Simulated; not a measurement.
# YbS2Rb, PBE: a self-consistent calculation at fixed positions

Program: an electronic-structure code (development build), plane waves with its own PAW datasets. The cell is a slab in vacuum. It was generated, and needn't be a real material.

## Input

Lengths are in Å, energies in eV and positions fractional. Keys for the starting density, mixing and convergence are left out.

```yaml
crystal:
  lattice:
    - [4.004081, 0.0, 0.0]
    - [-2.017002, 7.687499, 0.0]
    - [0.0, 0.0, 19.64509194]
  atoms:
    - { symbol: Yb, position: [0.805528, 0.498895, 0.53400448], spin: 1.0 }
    - { symbol: S, position: [0.447246, 0.647028, 0.46118144], spin: 0.0 }
    - { symbol: S, position: [0.185774, 0.270121, 0.56732195], spin: 0.0 }
    - { symbol: Rb, position: [0.074651, 0.974417, 0.43267805], spin: 0.0 }
kpoints:
  mp_grid: { grid: [5, 3, 1], shift: [0.5, 0.0, 0.0] }
magnetization:
  spin_polarized: true
scf:
  occupations: { method: fermi_dirac, width: 0.146 }
  lower_state_search: "off"
hamiltonian:
  pseudopotentials: { kind: paw }
  xc: pbe
efield:
  axis: 3
  dipole_correction: true
basis:
  ecutwfc: 420
```

## Result

- Free energy: -18870.4313 eV per cell, -4717.6078 eV per atom (its zero depends on the PAW datasets)
- Energy extrapolated to zero smearing: -18870.2276 eV per cell
- Valence electrons: 45
- k-points at the start of the run: 8
- Spin: collinear, with every site's spin moment under 0.01 μB

Electrons near each atom are the smooth valence density's integral over a sphere (radii in Å: Yb 1.40, S 1.32, Rb 1.40). The spheres may overlap, only waves up to 11 Å⁻¹ are summed, and the values aren't ionic charges.

| Atom | Electrons |
|---|---|
| Yb 1 | 21.96 |
| S 2 | 5.30 |
| S 3 | 5.19 |
| Rb 4 | 7.45 |

Long-wave Fourier components of the smooth valence density, as the integral over the cell of the density times exp(-iG·r), in electrons:

| h k l | d, Å | Re | Im |
|---|---|---|---|
| 0 0 1 | 19.645 | -42.3 | 2.50 |
| 0 0 2 | 9.822 | 35.1 | -4.95 |
| 0 1 0 | 7.688 | -18.7 | -0.03 |
| 0 1 1 | 7.159 | 22.4 | -7.20 |
| 0 1 -1 | 7.159 | 14.5 | 6.73 |
| 0 0 3 | 6.548 | -25.1 | 7.31 |
| 0 1 2 | 6.054 | -24.7 | 13.7 |
| 0 1 -2 | 6.054 | -11.0 | -11.9 |
| 0 1 3 | 4.985 | 24.7 | -18.4 |
| 0 1 -3 | 4.985 | 8.44 | 15.1 |
| 0 0 4 | 4.911 | 14.7 | -9.51 |
| 0 1 4 | 4.139 | -22.3 | 20.7 |
| 0 1 -4 | 4.139 | -6.80 | -16.4 |
| 0 0 5 | 3.929 | -5.65 | 11.4 |

This state isn't known to be the ground state.
